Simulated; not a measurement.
# Cu2O2, PBE +U: a self-consistent calculation at fixed positions

Program: an electronic-structure code (development build), plane waves with its own PAW datasets. The cell is a known structure type with other elements put in, at an estimated volume. It was generated, and needn't be a real material.

## Input

Lengths are in Å, energies in eV and positions fractional. Keys for the starting density, mixing and convergence are left out.

```yaml
crystal:
  lattice:
    - [4.27671755, 2.13835878, 2.13835878]
    - [2.13835878, 4.27671755, 2.13835878]
    - [2.13835878, 2.13835878, 4.27671755]
  atoms:
    - { symbol: Cu, position: [0.0, 0.0, 0.0], spin: 1.0 }
    - { symbol: Cu, position: [0.5, 0.5, 0.5], spin: 1.0 }
    - { symbol: O, position: [0.25, 0.25, 0.25] }
    - { symbol: O, position: [0.75, 0.75, 0.75] }
kpoints:
  mp_grid: { grid: [7, 7, 7], shift: [0.5, 0.5, 0.5] }
magnetization:
  spin_polarized: true
scf:
  occupations: { method: fermi_dirac }
hamiltonian:
  pseudopotentials: { kind: paw }
  xc: pbe
  hubbard:
    projectors: all-electron-ortho-atomic
    sites: [{ species: Cu, l: d, u_eff: 6.04 }]
basis:
  ecutwfc: 420
```

## Result

- Free energy: -14379.3181 eV per cell, -3594.8295 eV per atom (its zero depends on the PAW datasets)
- Energy extrapolated to zero smearing: -14379.2937 eV per cell
- Valence electrons: 50
- k-points at the start of the run: 172 (the crystal's symmetry wasn't imposed)
- Spin: collinear
- Total spin moment of the cell: about 1.8 μB

Electrons near each atom are the smooth valence density's integral over a sphere (radii in Å: Cu 1.40, O 0.95). The spheres may overlap, only waves up to 11 Å⁻¹ are summed, and the values aren't ionic charges. The spin moments are the program's own, from other spheres that don't overlap.

| Atom | Electrons | Spin moment, μB |
|---|---|---|
| Cu 1 | 18.67 | 0.54 |
| Cu 2 | 18.67 | 0.54 |
| O 3 | 5.64 | 0.36 |
| O 4 | 5.64 | 0.36 |

Long-wave Fourier components of the smooth valence density, as its integral over the cell times exp(-iG·r), in electrons:

| h k l | d, Å | Re | Im |
|---|---|---|---|
| 0 1 0 | 2.579 | 0.04 | 0.00 |
| 1 0 0 | 2.579 | -0.04 | 0.00 |
| 2 2 2 | 2.469 | 18.7 | 0.00 |
| 0 1 1 | 2.469 | 18.7 | 0.00 |
| 1 0 1 | 2.469 | 18.7 | 0.00 |
| 1 1 0 | 2.469 | 18.7 | 0.00 |
| 1 1 2 | 2.138 | 30.5 | 0.00 |
| 2 1 1 | 2.138 | 30.5 | 0.00 |
| 1 2 1 | 2.138 | 30.5 | 0.00 |
| 2 1 2 | 1.962 | -0.05 | 0.00 |
| 1 2 2 | 1.962 | 0.05 | 0.00 |
| 3 2 2 | 1.646 | -0.09 | 0.00 |
| 2 3 2 | 1.646 | 0.09 | 0.00 |
| 3 2 3 | 1.512 | 21.1 | 0.00 |

This state isn't known to be the ground state.
